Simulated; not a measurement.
# S4Nb2Na2, HSE06: a self-consistent calculation at fixed positions

Program: an electronic-structure code (development build), plane waves with its own PAW datasets. The cell matches entry 1538424 of the Crystallography Open Database, at 1.040 times its volume per atom.

## Input

Lengths are in Å, energies in eV and positions fractional. Keys for the starting density, mixing and convergence are left out.

```yaml
crystal:
  lattice:
    - [1.704928, 2.95302, 0.0]
    - [-1.704928, 2.95302, 0.0]
    - [0.0, 0.0, 14.70918]
  atoms:
    - { symbol: S, position: [0.3333, 0.3334, 0.142] }
    - { symbol: S, position: [0.6666, 0.6667, 0.642] }
    - { symbol: S, position: [0.3333, 0.3334, 0.358] }
    - { symbol: S, position: [0.6667, 0.6667, 0.858] }
    - { symbol: Nb, position: [0.0, 0.0, 0.25] }
    - { symbol: Nb, position: [0.0, 0.0, 0.75] }
    - { symbol: Na, position: [0.0, 0.0, 0.0] }
    - { symbol: Na, position: [0.0, 0.0, 0.5] }
kpoints:
  mp_grid: { grid: [4, 4, 1], shift: [0, 0, 0] }
magnetization:
  spin_polarized: false
scf:
  occupations: { method: fermi_dirac }
hamiltonian:
  pseudopotentials: { kind: paw }
  xc: hse06
basis:
  ecutwfc: 420
```

## Result

The hybrid ran on the mesh above. Its free energy and density were then corrected to a 6×6×2 mesh, by adding the change that a PBE run showed between the two meshes.

- Free energy: -15702.6121 eV per cell, -1962.8265 eV per atom (its zero depends on the PAW datasets)
- Valence electrons: 68
- k-points at the start of the run: 7
- Spin: not polarised

Electrons near each atom are the smooth valence density's integral over a sphere (radii in Å: S 1.32, Nb 1.40, Na 1.40). The spheres may overlap, only waves up to 11 Å⁻¹ are summed, and the values aren't ionic charges.

| Atom | Electrons |
|---|---|
| S 1 | 5.50 |
| S 2 | 5.50 |
| S 3 | 5.50 |
| S 4 | 5.50 |
| Nb 5 | 11.30 |
| Nb 6 | 11.30 |
| Na 7 | 8.30 |
| Na 8 | 8.30 |

Long-wave Fourier components of the smooth valence density, as its integral over the cell times exp(-iG·r), in electrons:

| h k l | d, Å | Re | Im |
|---|---|---|---|
| 0 0 2 | 7.355 | -10.7 | 0.00 |
| 0 0 4 | 3.677 | 17.6 | 0.00 |
| 0 1 0 | 2.953 | 21.3 | 0.00 |
| 1 1 0 | 2.953 | 21.3 | 0.00 |
| 1 0 0 | 2.953 | 21.3 | 0.00 |
| 0 1 1 | 2.895 | -6.64 | 0.00 |
| 0 1 -1 | 2.895 | 6.64 | 0.00 |
| 1 0 1 | 2.895 | -6.64 | 0.00 |
| 1 0 -1 | 2.895 | 6.64 | 0.00 |
| 1 1 1 | 2.895 | 6.64 | 0.00 |
| 1 1 -1 | 2.895 | -6.64 | 0.00 |
| 0 1 2 | 2.740 | 1.75 | 0.00 |
| 0 1 -2 | 2.740 | 1.75 | 0.00 |
| 1 0 2 | 2.740 | 1.75 | 0.00 |

This state isn't known to be the ground state.
